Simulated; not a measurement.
# S4Sr2, r2SCAN: a self-consistent calculation at fixed positions

Program: an electronic-structure code (development build), plane waves with its own PAW datasets. The cell is a known structure type with other elements put in, at an estimated volume. It was generated, and needn't be a real material.

## Input

Lengths are in Å, energies in eV and positions fractional. Keys for the starting density, mixing and convergence are left out.

```yaml
crystal:
  lattice:
    - [0.0, 4.222179, 4.222179]
    - [4.222179, 0.0, 4.222179]
    - [4.222179, 4.222179, 0.0]
  atoms:
    - { symbol: S, position: [0.625, 0.625, 0.625] }
    - { symbol: S, position: [0.125, 0.625, 0.625] }
    - { symbol: S, position: [0.625, 0.625, 0.125] }
    - { symbol: S, position: [0.625, 0.125, 0.625] }
    - { symbol: Sr, position: [0.0, 0.0, 0.0] }
    - { symbol: Sr, position: [0.25, 0.25, 0.25] }
kpoints:
  mp_grid: { grid: [4, 4, 4], shift: [0.0, 0.0, 0.0] }
magnetization:
  spin_polarized: false
scf:
  occupations: { method: fermi_dirac }
  lower_state_search: "off"
hamiltonian:
  pseudopotentials: { kind: paw }
  xc: r2scan
basis:
  ecutwfc: 500
```

## Result

- Free energy: -10736.6340 eV per cell, -1789.4390 eV per atom (its zero depends on the PAW datasets)
- Energy extrapolated to zero smearing: -10736.5750 eV per cell
- Valence electrons: 44
- k-points at the start of the run: 8
- Spin: not polarised

Electrons near each atom are the smooth valence density's integral over a sphere (radii in Å: S 1.32, Sr 1.40). The spheres may overlap, only waves up to 11 Å⁻¹ are summed, and the values aren't ionic charges.

| Atom | Electrons |
|---|---|
| S 1 | 5.07 |
| S 2 | 5.07 |
| S 3 | 5.07 |
| S 4 | 5.07 |
| Sr 5 | 7.91 |
| Sr 6 | 7.91 |

Long-wave Fourier components of the smooth valence density, as the integral over the cell of the density times exp(-iG·r), in electrons:

| h k l | d, Å | Re | Im |
|---|---|---|---|
| 0 0 1 | 4.875 | 0.54 | -0.54 |
| 0 1 0 | 4.875 | 0.54 | -0.54 |
| 1 0 0 | 4.875 | 0.54 | -0.54 |
| 1 1 1 | 4.875 | 0.54 | 0.54 |
| 0 1 -1 | 2.986 | 8.81 | 0.00 |
| 1 0 -1 | 2.986 | 8.81 | 0.00 |
| 1 1 2 | 2.986 | 8.81 | 0.00 |
| 1 2 1 | 2.986 | 8.81 | 0.00 |
| 1 -1 0 | 2.986 | 8.81 | 0.00 |
| 2 1 1 | 2.986 | 8.81 | 0.00 |
| 0 1 2 | 2.546 | 6.43 | 6.43 |
| 0 2 1 | 2.546 | 6.43 | 6.43 |
| 1 0 2 | 2.546 | 6.43 | 6.43 |
| 1 2 2 | 2.546 | 6.43 | -6.43 |

This state isn't known to be the ground state.
